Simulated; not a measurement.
# P2Cl2Ba4, PBE: a self-consistent calculation at fixed positions

Program: an electronic-structure code (development build), plane waves with its own PAW datasets. The cell is strained, with displaced atoms. It was generated, and needn't be a real material.

## Input

Lengths are in Å, energies in eV and positions fractional. Keys for the starting density, mixing and convergence are left out.

```yaml
crystal:
  lattice:
    - [7.000205, 3.856598, 0.22005]
    - [-2.397379, 3.96741, -0.151847]
    - [2.63736, 1.174406, 7.542962]
  atoms:
    - { symbol: P, position: [0.986269, 0.508981, 0.508861] }
    - { symbol: P, position: [0.493767, 0.987748, 0.510065] }
    - { symbol: Cl, position: [0.999571, 0.996232, 0.007074] }
    - { symbol: Cl, position: [0.490192, 0.516629, 0.010322] }
    - { symbol: Ba, position: [0.228134, 0.476866, 0.740783] }
    - { symbol: Ba, position: [0.751832, 0.012122, 0.739976] }
    - { symbol: Ba, position: [0.249577, 0.006252, 0.271529] }
    - { symbol: Ba, position: [0.752289, 0.519771, 0.260106] }
kpoints:
  mp_grid: { grid: [3, 4, 3], shift: [0.0, 0.0, 0.5] }
magnetization:
  spin_polarized: false
scf:
  occupations: { method: fermi_dirac }
  lower_state_search: "off"
hamiltonian:
  pseudopotentials: { kind: paw }
  xc: pbe
basis:
  ecutwfc: 420
```

## Result

- Free energy: -27481.7524 eV per cell, -3435.2190 eV per atom (its zero depends on the PAW datasets)
- Energy extrapolated to zero smearing: -27481.7492 eV per cell
- Valence electrons: 64
- k-points at the start of the run: 19
- Spin: not polarised

Electrons near each atom are the smooth valence density's integral over a sphere (radii in Å: P 1.39, Cl 1.28, Ba 1.40). The spheres may overlap, only waves up to 11 Å⁻¹ are summed, and the values aren't ionic charges.

| Atom | Electrons |
|---|---|
| P 1 | 4.43 |
| P 2 | 4.39 |
| Cl 3 | 6.24 |
| Cl 4 | 6.23 |
| Ba 5 | 7.38 |
| Ba 6 | 7.38 |
| Ba 7 | 7.37 |
| Ba 8 | 7.37 |

Long-wave Fourier components of the smooth valence density, as its integral over the cell times exp(-iG·r), in electrons:

| h k l | d, Å | Re | Im |
|---|---|---|---|
| 0 0 1 | 7.449 | 0.70 | -0.07 |
| 1 0 0 | 7.389 | 1.29 | -0.09 |
| 1 0 1 | 6.663 | -0.10 | 1.02 |
| 0 1 0 | 4.625 | 0.09 | 0.36 |
| 1 0 -1 | 4.466 | 0.00 | -0.94 |
| 0 1 -1 | 4.047 | -1.98 | 0.11 |
| 1 0 2 | 3.991 | -0.05 | -0.18 |
| 2 0 1 | 3.963 | 6.61 | -0.09 |
| 1 -1 0 | 3.944 | 3.99 | 0.40 |
| 1 -1 1 | 3.929 | -4.72 | -0.54 |
| 1 1 0 | 3.897 | 1.73 | -0.69 |
| 0 1 1 | 3.821 | 1.18 | 0.40 |
| 0 0 2 | 3.725 | -4.40 | -0.91 |
| 2 0 0 | 3.695 | -4.31 | 0.20 |

This state isn't known to be the ground state.
